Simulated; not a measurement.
# YbNi2Au2, PBE0: a self-consistent calculation at fixed positions

Program: an electronic-structure code (development build), plane waves with its own PAW datasets. The cell is a known structure type with other elements put in, then strained and with its atoms displaced. It was generated, and needn't be a real material.

## Input

Lengths are in Å, energies in eV and positions fractional. Keys for the starting density, mixing and convergence are left out.

```yaml
crystal:
  lattice:
    - [-0.117718, 4.073695, 0.019634]
    - [4.147688, -0.117718, -0.097799]
    - [2.13394, 1.954107, -5.163018]
  atoms:
    - { symbol: Yb, position: [0.026565, 0.984419, 0.002346] }
    - { symbol: Ni, position: [0.749718, 0.262843, 0.471973] }
    - { symbol: Ni, position: [0.257274, 0.752813, 0.510594] }
    - { symbol: Au, position: [0.351655, 0.345706, 0.252972] }
    - { symbol: Au, position: [0.601845, 0.628389, 0.751655] }
kpoints:
  mp_grid: { grid: [3, 3, 2], shift: [0, 0, 0] }
magnetization:
  spin_polarized: false
scf:
  occupations: { method: fermi_dirac, width: 0.0482 }
hamiltonian:
  pseudopotentials: { kind: paw }
  xc: pbe0
basis:
  ecutwfc: 420
```

## Result

The hybrid ran on the mesh above. Its free energy and density were then corrected to a 5×5×4 mesh, by adding the change that a PBE run showed between the two meshes.

- Free energy: -51765.2308 eV per cell, -10353.0462 eV per atom (its zero depends on the PAW datasets)
- Valence electrons: 98
- k-points at the start of the run: 10
- Spin: not polarised

Electrons near each atom are the smooth valence density's integral over a sphere (radii in Å: Yb 1.40, Ni 1.38, Au 1.40). The spheres may overlap, only waves up to 11 Å⁻¹ are summed, and the values aren't ionic charges.

| Atom | Electrons |
|---|---|
| Yb 1 | 22.08 |
| Ni 2 | 17.97 |
| Ni 3 | 18.04 |
| Au 4 | 18.26 |
| Au 5 | 18.21 |

Long-wave Fourier components of the smooth valence density, as its integral over the cell times exp(-iG·r), in electrons:

| h k l | d, Å | Re | Im |
|---|---|---|---|
| 0 0 1 | 5.120 | -11.8 | -2.07 |
| 0 1 1 | 3.901 | -5.83 | 0.08 |
| 1 0 0 | 3.791 | -1.83 | -5.95 |
| 0 1 0 | 3.777 | 0.06 | 0.44 |
| 1 0 1 | 3.771 | 3.21 | -5.80 |
| 1 -1 0 | 2.988 | 11.8 | -3.56 |
| 1 1 1 | 2.822 | 11.0 | 3.78 |
| 0 1 2 | 2.695 | 34.3 | 2.08 |
| 1 -1 -1 | 2.626 | 42.2 | -4.32 |
| 1 0 -1 | 2.624 | 26.9 | 0.22 |
| 1 0 2 | 2.605 | 22.5 | -1.86 |
| 0 1 -1 | 2.575 | 34.3 | 2.78 |
| 0 0 2 | 2.560 | 19.2 | 2.82 |
| 1 -1 1 | 2.538 | 36.7 | -2.18 |

This state isn't known to be the ground state.
